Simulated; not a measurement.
# F5NbBa2, a composed functional: a self-consistent calculation at fixed positions

Program: an electronic-structure code (development build), plane waves with its own PAW datasets. The cell is a crystal's, with a point defect. It was generated, and needn't be a real material.

## Input

Lengths are in Å, energies in eV and positions fractional. Keys for the starting density, mixing and convergence are left out.

```yaml
crystal:
  lattice:
    - [5.634736, 0.096138, -0.009475]
    - [-2.73411, 5.080751, 0.00942]
    - [-0.007719, 0.004405, 4.695295]
  atoms:
    - { symbol: F, position: [0.154828, 0.84124, 0.254011] }
    - { symbol: F, position: [0.152452, 0.306273, 0.253752] }
    - { symbol: F, position: [0.820193, 0.147725, 0.755511] }
    - { symbol: F, position: [0.321774, 0.146758, 0.773672] }
    - { symbol: F, position: [0.845486, 0.693043, 0.75069] }
    - { symbol: Nb, position: [0.002979, 0.009154, 0.990045] }
    - { symbol: Ba, position: [0.340858, 0.663759, 0.701264] }
    - { symbol: Ba, position: [0.688798, 0.342159, 0.338822] }
kpoints:
  mp_grid: { grid: [4, 4, 4], shift: [0.0, 0.5, 0.0] }
magnetization:
  spin_polarized: false
scf:
  occupations: { method: fermi_dirac }
  lower_state_search: "off"
hamiltonian:
  pseudopotentials: { kind: paw }
  xc:
    exchange: { pbe: { weight: 1.0, kappa: 0.888, mu: 0.2011 } }
    correlation: { pbe: { weight: 1.0, beta: 0.0809 } }
basis:
  ecutwfc: 420
```

## Result

- Free energy: -20428.1036 eV per cell, -2553.5130 eV per atom (its zero depends on the PAW datasets)
- Energy extrapolated to zero smearing: -20427.9630 eV per cell
- Valence electrons: 68
- k-points at the start of the run: 32
- Spin: not polarised

Electrons near each atom are the smooth valence density's integral over a sphere (radii in Å: F 0.96, Nb 1.40, Ba 1.40). The spheres may overlap, only waves up to 11 Å⁻¹ are summed, and the values aren't ionic charges.

| Atom | Electrons |
|---|---|
| F 1 | 6.74 |
| F 2 | 6.76 |
| F 3 | 6.79 |
| F 4 | 6.79 |
| F 5 | 6.77 |
| Nb 6 | 12.22 |
| Ba 7 | 7.40 |
| Ba 8 | 7.42 |

Long-wave Fourier components of the smooth valence density, as its integral over the cell times exp(-iG·r), in electrons:

| h k l | d, Å | Re | Im |
|---|---|---|---|
| 0 1 0 | 5.127 | 9.91 | -5.09 |
| 1 0 0 | 5.008 | 14.8 | -4.64 |
| 1 -1 0 | 4.869 | 8.23 | -4.82 |
| 0 0 1 | 4.695 | 5.38 | 7.21 |
| 0 1 1 | 3.466 | 7.16 | 3.66 |
| 0 1 -1 | 3.459 | 13.5 | -4.44 |
| 1 0 -1 | 3.429 | 16.1 | 2.12 |
| 1 0 1 | 3.422 | 1.33 | -5.05 |
| 1 -1 -1 | 3.386 | 11.9 | -2.34 |
| 1 -1 1 | 3.373 | 7.62 | 3.34 |
| 1 1 0 | 2.966 | 8.03 | -1.21 |
| 1 -2 0 | 2.880 | -2.88 | -0.81 |
| 2 -1 0 | 2.816 | 6.94 | -2.17 |
| 0 2 0 | 2.563 | -9.01 | -5.67 |

This state isn't known to be the ground state.
